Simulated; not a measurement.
# Ir2Nb6, r2SCAN: a self-consistent calculation at fixed positions

Program: an electronic-structure code (development build), plane waves with its own PAW datasets. The cell is strained, with displaced atoms. It was generated, and needn't be a real material.

## Input

Lengths are in Å, energies in eV and positions fractional. Keys for the starting density, mixing and convergence are left out.

```yaml
crystal:
  lattice:
    - [5.090488, 0.002112, 2.7e-05]
    - [0.002112, 5.145971, 0.039728]
    - [2.7e-05, 0.039728, 5.104819]
  atoms:
    - { symbol: Ir, position: [0.99192, 0.993489, 0.982969] }
    - { symbol: Ir, position: [0.492714, 0.487847, 0.494911] }
    - { symbol: Nb, position: [0.245663, 0.997283, 0.487007] }
    - { symbol: Nb, position: [0.495701, 0.743899, 0.001932] }
    - { symbol: Nb, position: [0.747913, 0.992124, 0.512468] }
    - { symbol: Nb, position: [0.498613, 0.249144, 0.002912] }
    - { symbol: Nb, position: [0.9983, 0.502494, 0.754203] }
    - { symbol: Nb, position: [0.002561, 0.499451, 0.23641] }
kpoints:
  mp_grid: { grid: [4, 4, 4], shift: [0.5, 0.0, 0.5] }
magnetization:
  spin_polarized: false
scf:
  occupations: { method: fermi_dirac }
  lower_state_search: "off"
hamiltonian:
  pseudopotentials: { kind: paw }
  xc: r2scan
basis:
  ecutwfc: 500
```

## Result

- Free energy: -51282.8729 eV per cell, -6410.3591 eV per atom (its zero depends on the PAW datasets)
- Energy extrapolated to zero smearing: -51282.7816 eV per cell
- Valence electrons: 112
- k-points at the start of the run: 32
- Spin: not polarised

Electrons near each atom are the smooth valence density's integral over a sphere (radii in Å: Ir 1.40, Nb 1.40). The spheres may overlap, only waves up to 11 Å⁻¹ are summed, and the values aren't ionic charges.

| Atom | Electrons |
|---|---|
| Ir 1 | 16.18 |
| Ir 2 | 16.15 |
| Nb 3 | 11.56 |
| Nb 4 | 11.56 |
| Nb 5 | 11.57 |
| Nb 6 | 11.55 |
| Nb 7 | 11.59 |
| Nb 8 | 11.58 |

Long-wave Fourier components of the smooth valence density, as its integral over the cell times exp(-iG·r), in electrons:

| h k l | d, Å | Re | Im |
|---|---|---|---|
| 0 1 0 | 5.146 | -0.33 | 0.30 |
| 0 0 1 | 5.104 | 1.13 | 0.74 |
| 1 0 0 | 5.090 | 0.14 | -0.35 |
| 0 1 1 | 3.652 | 5.46 | 2.42 |
| 1 1 0 | 3.620 | 7.13 | 2.66 |
| 1 -1 0 | 3.617 | 7.50 | -0.30 |
| 1 0 1 | 3.604 | 6.11 | 2.69 |
| 1 0 -1 | 3.604 | 9.31 | -1.05 |
| 0 1 -1 | 3.596 | 6.04 | -0.75 |
| 1 1 1 | 2.968 | -1.35 | 0.38 |
| 1 -1 -1 | 2.967 | -0.19 | -0.32 |
| 1 1 -1 | 2.938 | 0.72 | -0.92 |
| 1 -1 1 | 2.936 | -1.82 | 1.13 |
| 0 2 0 | 2.573 | 28.1 | 2.09 |

This state isn't known to be the ground state.
